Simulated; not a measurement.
# S4GeHgCu2, r2SCAN with spin-orbit coupling: a self-consistent calculation at fixed positions

Program: an electronic-structure code (development build), plane waves with its own PAW datasets. The cell is strained, with displaced atoms. It was generated, and needn't be a real material.

## Input

Lengths are in Å, energies in eV and positions fractional. Keys for the starting density, mixing and convergence are left out.

```yaml
crystal:
  lattice:
    - [-0.032302, 5.355755, 0.048174]
    - [5.587846, -0.032302, -0.031136]
    - [2.807682, 2.61545, -5.0302]
  atoms:
    - { symbol: S, position: [0.383076, 0.386066, 0.755539] }
    - { symbol: S, position: [0.578934, 0.129998, 0.277618] }
    - { symbol: S, position: [0.860382, 0.855016, 0.762923] }
    - { symbol: S, position: [0.120264, 0.585608, 0.284714] }
    - { symbol: Ge, position: [0.517036, 0.45645, 0.976346] }
    - { symbol: Hg, position: [0.005923, 0.988796, 0.019109] }
    - { symbol: Cu, position: [0.744367, 0.250086, 0.525968] }
    - { symbol: Cu, position: [0.21993, 0.740362, 0.518524] }
kpoints:
  mp_grid: { grid: [4, 4, 4], shift: [0.5, 0.0, 0.0] }
magnetization:
  noncollinear: true
  spin_orbit: true
scf:
  occupations: { method: fermi_dirac }
hamiltonian:
  pseudopotentials: { kind: paw_fr }
  xc: r2scan
basis:
  ecutwfc: 500
```

## Result

- Free energy: -34985.8897 eV per cell, -4373.2362 eV per atom (its zero depends on the PAW datasets)
- Energy extrapolated to zero smearing: -34985.8889 eV per cell
- Valence electrons: 96
- k-points at the start of the run: 32
- Spin: spinor wavefunctions, with every site's spin moment under 0.01 μB

Electrons near each atom are the smooth valence density's integral over a sphere (radii in Å: S 1.32, Ge 1.40, Hg 1.40, Cu 1.40). The spheres may overlap, only waves up to 11 Å⁻¹ are summed, and the values aren't ionic charges.

| Atom | Electrons |
|---|---|
| S 1 | 5.81 |
| S 2 | 5.56 |
| S 3 | 5.51 |
| S 4 | 5.52 |
| Ge 5 | 13.53 |
| Hg 6 | 18.81 |
| Cu 7 | 18.83 |
| Cu 8 | 18.87 |

Long-wave Fourier components of the smooth valence density, as the integral over the cell of the density times exp(-iG·r), in electrons:

| h k l | d, Å | Re | Im |
|---|---|---|---|
| 0 0 1 | 5.038 | -6.86 | 4.57 |
| 0 1 1 | 4.910 | 6.38 | -5.43 |
| 0 1 0 | 4.863 | 2.62 | -2.35 |
| 1 0 0 | 4.764 | 6.18 | 0.45 |
| 1 0 1 | 4.694 | -0.22 | -2.25 |
| 1 -1 0 | 3.889 | -6.99 | -8.68 |
| 1 1 1 | 3.844 | -6.81 | 2.58 |
| 1 -1 -1 | 3.110 | 51.8 | -8.99 |
| 1 1 0 | 3.063 | 49.6 | 16.8 |
| 1 1 2 | 3.048 | 48.7 | -13.0 |
| 1 -1 1 | 3.047 | 52.1 | 3.73 |
| 0 1 2 | 2.893 | 2.50 | -6.57 |
| 1 0 -1 | 2.869 | 2.16 | 3.10 |
| 0 1 -1 | 2.864 | 3.86 | 1.22 |

This state isn't known to be the ground state.
